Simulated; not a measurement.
# Ru3Cr3As3, PBE: a self-consistent calculation at fixed positions

Program: an electronic-structure code (development build), plane waves with its own PAW datasets. The cell is a known structure type with other elements put in, then strained and with its atoms displaced. It was generated, and needn't be a real material.

## Input

Lengths are in Å, energies in eV and positions fractional. Keys for the starting density, mixing and convergence are left out.

```yaml
crystal:
  lattice:
    - [6.38025, 0.001595, -0.035964]
    - [-3.188744, 5.500367, -0.010885]
    - [-0.020945, -0.019413, 3.63791]
  atoms:
    - { symbol: Ru, position: [0.30691, 0.029645, 0.013592] }
    - { symbol: Ru, position: [0.757759, 0.758296, 0.91633] }
    - { symbol: Ru, position: [0.019399, 0.268018, 0.032283] }
    - { symbol: Cr, position: [0.584847, 0.017851, 0.496279] }
    - { symbol: Cr, position: [0.445821, 0.392883, 0.49083] }
    - { symbol: Cr, position: [0.982292, 0.562725, 0.502997] }
    - { symbol: As, position: [0.01792, 0.983437, 0.529359] }
    - { symbol: As, position: [0.289052, 0.620398, 0.954646] }
    - { symbol: As, position: [0.661092, 0.326716, 0.004674] }
kpoints:
  mp_grid: { grid: [3, 3, 5], shift: [0.5, 0.5, 0.5] }
magnetization:
  spin_polarized: false
scf:
  occupations: { method: fermi_dirac }
  lower_state_search: "off"
hamiltonian:
  pseudopotentials: { kind: paw }
  xc: pbe
basis:
  ecutwfc: 420
```

## Result

- Free energy: -42333.6128 eV per cell, -4703.7348 eV per atom (its zero depends on the PAW datasets)
- Energy extrapolated to zero smearing: -42333.3850 eV per cell
- Valence electrons: 135
- k-points at the start of the run: 23
- Spin: not polarised

Electrons near each atom are the smooth valence density's integral over a sphere (radii in Å: Ru 1.40, Cr 1.40, As 1.40). The spheres may overlap, only waves up to 11 Å⁻¹ are summed, and the values aren't ionic charges.

| Atom | Electrons |
|---|---|
| Ru 1 | 15.79 |
| Ru 2 | 15.54 |
| Ru 3 | 15.74 |
| Cr 4 | 13.36 |
| Cr 5 | 13.51 |
| Cr 6 | 13.50 |
| As 7 | 14.97 |
| As 8 | 14.91 |
| As 9 | 15.19 |

Long-wave Fourier components of the smooth valence density, as its integral over the cell times exp(-iG·r), in electrons:

| h k l | d, Å | Re | Im |
|---|---|---|---|
| 1 0 0 | 5.520 | 2.39 | -0.36 |
| 1 -1 0 | 5.518 | 0.87 | -7.38 |
| 0 1 0 | 5.501 | 1.26 | -8.04 |
| 0 0 1 | 3.638 | 11.4 | 6.71 |
| 2 -1 0 | 3.190 | 11.3 | 11.7 |
| 1 1 0 | 3.180 | -0.40 | 5.62 |
| 1 -2 0 | 3.179 | 12.4 | -9.60 |
| 1 0 -1 | 3.059 | -0.61 | -5.14 |
| 0 1 -1 | 3.049 | 3.98 | -2.54 |
| 1 -1 -1 | 3.043 | -3.56 | 0.54 |
| 1 -1 1 | 3.031 | -5.96 | 10.9 |
| 0 1 1 | 3.019 | -15.9 | -3.29 |
| 1 0 1 | 3.017 | -6.34 | -3.52 |
| 2 0 0 | 2.760 | 9.57 | -1.80 |

This state isn't known to be the ground state.
